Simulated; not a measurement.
# F6KScCs2, r2SCAN with spin-orbit coupling: a self-consistent calculation at fixed positions

Program: an electronic-structure code (development build), plane waves with its own PAW datasets. The cell is a known structure type with other elements put in, at an estimated volume. It was generated, and needn't be a real material.

## Input

Lengths are in Å, energies in eV and positions fractional. Keys for the starting density, mixing and convergence are left out.

```yaml
crystal:
  lattice:
    - [0.0, 4.630376, 4.630376]
    - [4.630376, 0.0, 4.630376]
    - [4.630376, 4.630376, 0.0]
  atoms:
    - { symbol: F, position: [0.775, 0.225, 0.225] }
    - { symbol: F, position: [0.225, 0.775, 0.225] }
    - { symbol: F, position: [0.225, 0.775, 0.775] }
    - { symbol: F, position: [0.775, 0.225, 0.775] }
    - { symbol: F, position: [0.225, 0.225, 0.775] }
    - { symbol: F, position: [0.775, 0.775, 0.225] }
    - { symbol: K, position: [0.5, 0.5, 0.5] }
    - { symbol: Sc, position: [0.0, 0.0, 0.0] }
    - { symbol: Cs, position: [0.25, 0.25, 0.25] }
    - { symbol: Cs, position: [0.75, 0.75, 0.75] }
kpoints:
  mp_grid: { grid: [4, 4, 4], shift: [0.0, 0.0, 0.0] }
magnetization:
  noncollinear: true
  spin_orbit: true
scf:
  occupations: { method: fermi_dirac }
hamiltonian:
  pseudopotentials: { kind: paw_fr }
  xc: r2scan
basis:
  ecutwfc: 500
```

## Result

- Free energy: -19904.7466 eV per cell, -1990.4747 eV per atom (its zero depends on the PAW datasets)
- Energy extrapolated to zero smearing: -19904.7466 eV per cell
- Valence electrons: 80
- k-points at the start of the run: 8
- Spin: spinor wavefunctions, with every site's spin moment under 0.01 μB

Electrons near each atom are the smooth valence density's integral over a sphere (radii in Å: F 0.96, K 1.40, Sc 1.40, Cs 1.40). The spheres may overlap, only waves up to 11 Å⁻¹ are summed, and the values aren't ionic charges.

| Atom | Electrons |
|---|---|
| F 1 | 6.73 |
| F 2 | 6.73 |
| F 3 | 6.73 |
| F 4 | 6.73 |
| F 5 | 6.73 |
| F 6 | 6.73 |
| K 7 | 7.90 |
| Sc 8 | 9.79 |
| Cs 9 | 6.68 |
| Cs 10 | 6.68 |

Long-wave Fourier components of the smooth valence density, as its integral over the cell times exp(-iG·r), in electrons:

| h k l | d, Å | Re | Im |
|---|---|---|---|
| 0 1 0 | 5.347 | 7.67 | 0.00 |
| 1 0 0 | 5.347 | 7.67 | 0.00 |
| 1 1 1 | 5.347 | 7.67 | 0.00 |
| 0 0 1 | 5.347 | 7.67 | 0.00 |
| 0 1 1 | 4.630 | 17.6 | 0.00 |
| 1 0 1 | 4.630 | 17.6 | 0.00 |
| 1 1 0 | 4.630 | 17.6 | 0.00 |
| 0 1 -1 | 3.274 | 8.64 | 0.00 |
| 1 0 -1 | 3.274 | 8.64 | 0.00 |
| 1 1 2 | 3.274 | 8.64 | 0.00 |
| 1 2 1 | 3.274 | 8.64 | 0.00 |
| 1 -1 0 | 3.274 | 8.64 | 0.00 |
| 2 1 1 | 3.274 | 8.64 | 0.00 |
| 0 1 2 | 2.792 | -0.41 | 0.00 |

This state isn't known to be the ground state.
